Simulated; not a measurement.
# CuO6TeBa2, a composed functional: a self-consistent calculation at fixed positions

Program: an electronic-structure code (development build), plane waves with its own PAW datasets. The cell matches entry 1521262 of the Crystallography Open Database, at 1.035 times its volume per atom.

## Input

Lengths are in Å, energies in eV and positions fractional. Keys for the starting density, mixing and convergence are left out.

```yaml
crystal:
  lattice:
    - [0.0, 5.655544, 0.0]
    - [5.655544, 0.0, 0.0]
    - [2.827772, 2.827772, -4.371733]
  atoms:
    - { symbol: Cu, position: [0.0, 0.0, 0.0] }
    - { symbol: O, position: [0.244, 0.263, 0.0] }
    - { symbol: O, position: [0.263, 0.756, 0.0] }
    - { symbol: O, position: [0.756, 0.737, 0.0] }
    - { symbol: O, position: [0.737, 0.244, 0.0] }
    - { symbol: Te, position: [0.5, 0.5, 0.0] }
    - { symbol: O, position: [0.281, 0.281, 0.438] }
    - { symbol: O, position: [0.719, 0.719, 0.562] }
    - { symbol: Ba, position: [0.75, 0.25, 0.5] }
    - { symbol: Ba, position: [0.25, 0.75, 0.5] }
kpoints:
  mp_grid: { grid: [4, 4, 4], shift: [0.0, 0.0, 0.0] }
magnetization:
  spin_polarized: false
scf:
  occupations: { method: gaussian, width: 0.0988 }
  lower_state_search: "off"
hamiltonian:
  pseudopotentials: { kind: paw }
  xc: { exchange: { pbe: 0.82, rpw86: 0.18 }, correlation: pbe }
basis:
  ecutwfc: 420
```

## Result

- Free energy: -28951.9329 eV per cell, -2895.1933 eV per atom (its zero depends on the PAW datasets)
- Energy extrapolated to zero smearing: -28951.9240 eV per cell
- Valence electrons: 91
- k-points at the start of the run: 14
- Spin: not polarised

Electrons near each atom are the smooth valence density's integral over a sphere (radii in Å: Cu 1.40, O 0.95, Te 1.40, Ba 1.40). The spheres may overlap, only waves up to 11 Å⁻¹ are summed, and the values aren't ionic charges.

| Atom | Electrons |
|---|---|
| Cu 1 | 18.56 |
| O 2 | 5.70 |
| O 3 | 5.70 |
| O 4 | 5.70 |
| O 5 | 5.70 |
| Te 6 | 15.15 |
| O 7 | 5.72 |
| O 8 | 5.72 |
| Ba 9 | 7.38 |
| Ba 10 | 7.38 |

Long-wave Fourier components of the smooth valence density, as its integral over the cell times exp(-iG·r), in electrons:

| h k l | d, Å | Re | Im |
|---|---|---|---|
| 0 1 0 | 4.749 | 1.91 | 0.00 |
| 0 1 1 | 4.749 | 1.91 | 0.00 |
| 1 0 0 | 4.749 | 1.91 | 0.00 |
| 1 0 1 | 4.749 | 1.91 | 0.00 |
| 0 0 1 | 4.372 | 28.0 | 0.00 |
| 1 1 1 | 3.999 | 26.9 | 0.00 |
| 1 -1 0 | 3.999 | 26.9 | 0.00 |
| 1 1 0 | 2.951 | 21.6 | 0.00 |
| 1 1 2 | 2.951 | 21.6 | 0.00 |
| 1 -1 1 | 2.951 | 21.6 | 0.00 |
| 1 -1 -1 | 2.951 | 21.6 | 0.00 |
| 0 2 1 | 2.828 | 20.3 | 0.00 |
| 2 0 1 | 2.828 | 20.3 | 0.00 |
| 0 1 2 | 2.591 | 9.55 | 0.00 |

This state isn't known to be the ground state.
